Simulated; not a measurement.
# Cu2S2C, B3LYP: a self-consistent calculation at fixed positions

Program: an electronic-structure code (development build), plane waves with its own PAW datasets. The cell is a known structure type with other elements put in, at an estimated volume. It was generated, and needn't be a real material.

## Input

Lengths are in Å, energies in eV and positions fractional. Keys for the starting density, mixing and convergence are left out.

```yaml
crystal:
  lattice:
    - [3.1834, 0.0, 0.0]
    - [-1.5917, 2.756909, 0.0]
    - [0.0, 0.0, 8.323195]
  atoms:
    - { symbol: Cu, position: [0.3333, 0.6667, 0.141], spin: -1.0 }
    - { symbol: Cu, position: [0.6667, 0.3333, 0.859], spin: 1.0 }
    - { symbol: S, position: [0.3333, 0.6667, 0.667] }
    - { symbol: S, position: [0.6667, 0.3333, 0.333] }
    - { symbol: C, position: [0.0, 0.0, 0.0] }
kpoints:
  mp_grid: { grid: [4, 4, 1], shift: [0, 0, 0] }
magnetization:
  spin_polarized: true
scf:
  occupations: { method: fermi_dirac }
hamiltonian:
  pseudopotentials: { kind: paw }
  xc: b3lyp
basis:
  ecutwfc: 420
```

## Result

The hybrid ran on the mesh above. Its free energy and density were then corrected to a 6×6×2 mesh, by adding the change that a BLYP run showed between the two meshes.

- Free energy: -15324.3570 eV per cell, -3064.8714 eV per atom (its zero depends on the PAW datasets)
- Valence electrons: 54
- k-points at the start of the run: 7
- Spin: collinear
- Total spin moment of the cell: about -1.4 μB

Electrons near each atom are the smooth valence density's integral over a sphere (radii in Å: Cu 1.40, S 1.32, C 1.06). The spheres may overlap, only waves up to 11 Å⁻¹ are summed, and the values aren't ionic charges. The spin moments are the program's own, from other spheres that don't overlap.

| Atom | Electrons | Spin moment, μB |
|---|---|---|
| Cu 1 | 18.84 | -0.17 |
| Cu 2 | 18.84 | -0.17 |
| S 3 | 5.10 | -0.20 |
| S 4 | 5.10 | -0.20 |
| C 5 | 3.51 | -0.35 |

Long-wave Fourier components of the smooth valence density, as its integral over the cell times exp(-iG·r), in electrons:

| h k l | d, Å | Re | Im |
|---|---|---|---|
| 0 0 1 | 8.323 | 21.4 | 0.00 |
| 0 0 2 | 4.162 | -7.43 | 0.00 |
| 0 0 3 | 2.774 | -18.4 | 0.00 |
| 0 1 0 | 2.757 | -14.1 | 0.00 |
| 1 0 0 | 2.757 | -14.1 | 0.00 |
| 1 -1 0 | 2.757 | -14.1 | 0.00 |
| 0 1 1 | 2.617 | 9.55 | 0.00 |
| 0 1 -1 | 2.617 | -21.0 | 0.00 |
| 1 0 1 | 2.617 | -21.0 | 0.00 |
| 1 0 -1 | 2.617 | 9.55 | 0.00 |
| 1 -1 1 | 2.617 | 9.53 | 0.00 |
| 1 -1 -1 | 2.617 | -21.0 | 0.00 |
| 0 1 2 | 2.298 | 28.1 | 0.00 |
| 0 1 -2 | 2.298 | -18.6 | 0.00 |

This state isn't known to be the ground state.
